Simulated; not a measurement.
# ScSn2, PBEsol with spin-orbit coupling: a self-consistent calculation at fixed positions

Program: an electronic-structure code (development build), plane waves with its own PAW datasets. The cell is a known structure type with other elements put in, then strained and with its atoms displaced. It was generated, and needn't be a real material.

## Input

Lengths are in Å, energies in eV and positions fractional. Keys for the starting density, mixing and convergence are left out.

```yaml
crystal:
  lattice:
    - [4.183064, -0.040469, 0.077927]
    - [-2.126579, 3.646167, -0.064541]
    - [0.082545, -0.031284, 4.413845]
  atoms:
    - { symbol: Sc, position: [0.987336, 0.980201, 0.965922] }
    - { symbol: Sn, position: [0.344728, 0.678464, 0.481181] }
    - { symbol: Sn, position: [0.67102, 0.335585, 0.458163] }
kpoints:
  mp_grid: { grid: [5, 5, 4], shift: [0.5, 0.0, 0.5] }
magnetization:
  noncollinear: true
  spin_orbit: true
scf:
  occupations: { method: fermi_dirac, width: 0.0264 }
hamiltonian:
  pseudopotentials: { kind: paw_fr }
  xc: pbesol
basis:
  ecutwfc: 420
```

## Result

- Free energy: -14012.9258 eV per cell, -4670.9753 eV per atom (its zero depends on the PAW datasets)
- Energy extrapolated to zero smearing: -14012.9215 eV per cell
- Valence electrons: 39
- k-points at the start of the run: 50
- Spin: spinor wavefunctions, with every site's spin moment under 0.01 μB

Electrons near each atom are the smooth valence density's integral over a sphere (radii in Å: Sc 1.40, Sn 1.40). The spheres may overlap, only waves up to 11 Å⁻¹ are summed, and the values aren't ionic charges.

| Atom | Electrons |
|---|---|
| Sc 1 | 9.45 |
| Sn 2 | 12.88 |
| Sn 3 | 12.87 |

Long-wave Fourier components of the smooth valence density, as the integral over the cell of the density times exp(-iG·r), in electrons:

| h k l | d, Å | Re | Im |
|---|---|---|---|
| 0 0 1 | 4.411 | -12.7 | -2.26 |
| 1 -1 0 | 3.651 | -2.33 | -0.28 |
| 0 1 0 | 3.625 | -1.74 | 1.32 |
| 1 0 0 | 3.592 | -2.56 | 1.07 |
| 1 -1 1 | 2.869 | 12.8 | 2.30 |
| 1 0 1 | 2.820 | 14.6 | 2.99 |
| 0 1 -1 | 2.820 | 14.0 | -2.45 |
| 0 1 1 | 2.782 | 11.7 | 2.86 |
| 1 -1 -1 | 2.760 | 14.0 | -3.16 |
| 1 0 -1 | 2.752 | 12.4 | -2.40 |
| 0 0 2 | 2.206 | 15.0 | 6.26 |
| 1 -2 0 | 2.110 | 15.5 | -0.32 |
| 2 -1 0 | 2.090 | 15.4 | -0.45 |
| 1 1 0 | 2.075 | 15.1 | -0.13 |

This state isn't known to be the ground state.
